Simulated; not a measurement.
# Pd2Mo4, PBE: a self-consistent calculation at fixed positions

Program: an electronic-structure code (development build), plane waves with its own PAW datasets. The cell is a known structure type with other elements put in, at an estimated volume. It was generated, and needn't be a real material.

## Input

Lengths are in Å, energies in eV and positions fractional. Keys for the starting density, mixing and convergence are left out.

```yaml
crystal:
  lattice:
    - [0.0, 3.780785, 3.780785]
    - [3.780785, 0.0, 3.780785]
    - [3.780785, 3.780785, 0.0]
  atoms:
    - { symbol: Pd, position: [0.0, 0.0, 0.0] }
    - { symbol: Pd, position: [0.25, 0.25, 0.25] }
    - { symbol: Mo, position: [0.625, 0.625, 0.625] }
    - { symbol: Mo, position: [0.125, 0.625, 0.625] }
    - { symbol: Mo, position: [0.625, 0.625, 0.125] }
    - { symbol: Mo, position: [0.625, 0.125, 0.625] }
kpoints:
  mp_grid: { grid: [4, 4, 4], shift: [0.0, 0.0, 0.0] }
magnetization:
  spin_polarized: false
scf:
  occupations: { method: fermi_dirac, width: 0.0198 }
  lower_state_search: "off"
hamiltonian:
  pseudopotentials: { kind: paw }
  xc: pbe
basis:
  ecutwfc: 420
```

## Result

- Free energy: -33767.5559 eV per cell, -5627.9260 eV per atom (its zero depends on the PAW datasets)
- Energy extrapolated to zero smearing: -33767.5504 eV per cell
- Valence electrons: 92
- k-points at the start of the run: 8
- Spin: not polarised

Electrons near each atom are the smooth valence density's integral over a sphere (radii in Å: Pd 1.40, Mo 1.40). The spheres may overlap, only waves up to 11 Å⁻¹ are summed, and the values aren't ionic charges.

| Atom | Electrons |
|---|---|
| Pd 1 | 17.04 |
| Pd 2 | 17.04 |
| Mo 3 | 12.70 |
| Mo 4 | 12.70 |
| Mo 5 | 12.70 |
| Mo 6 | 12.70 |

Long-wave Fourier components of the smooth valence density, as its integral over the cell times exp(-iG·r), in electrons:

| h k l | d, Å | Re | Im |
|---|---|---|---|
| 0 1 0 | 4.366 | -0.13 | 0.13 |
| 1 0 0 | 4.366 | -0.13 | 0.13 |
| 0 0 1 | 4.366 | -0.13 | 0.13 |
| 1 1 1 | 4.366 | -0.13 | -0.13 |
| 0 1 -1 | 2.673 | 21.2 | 0.00 |
| 1 0 -1 | 2.673 | 21.2 | 0.00 |
| 1 -1 0 | 2.673 | 21.2 | 0.00 |
| 1 2 1 | 2.673 | 21.2 | 0.00 |
| 2 1 1 | 2.673 | 21.2 | 0.00 |
| 1 1 2 | 2.673 | 21.2 | 0.00 |
| 1 -1 1 | 2.280 | 16.3 | -16.3 |
| 1 -1 -1 | 2.280 | 16.3 | 16.3 |
| 0 2 1 | 2.280 | 16.3 | 16.3 |
| 1 1 -1 | 2.280 | 16.3 | -16.3 |

This state isn't known to be the ground state.
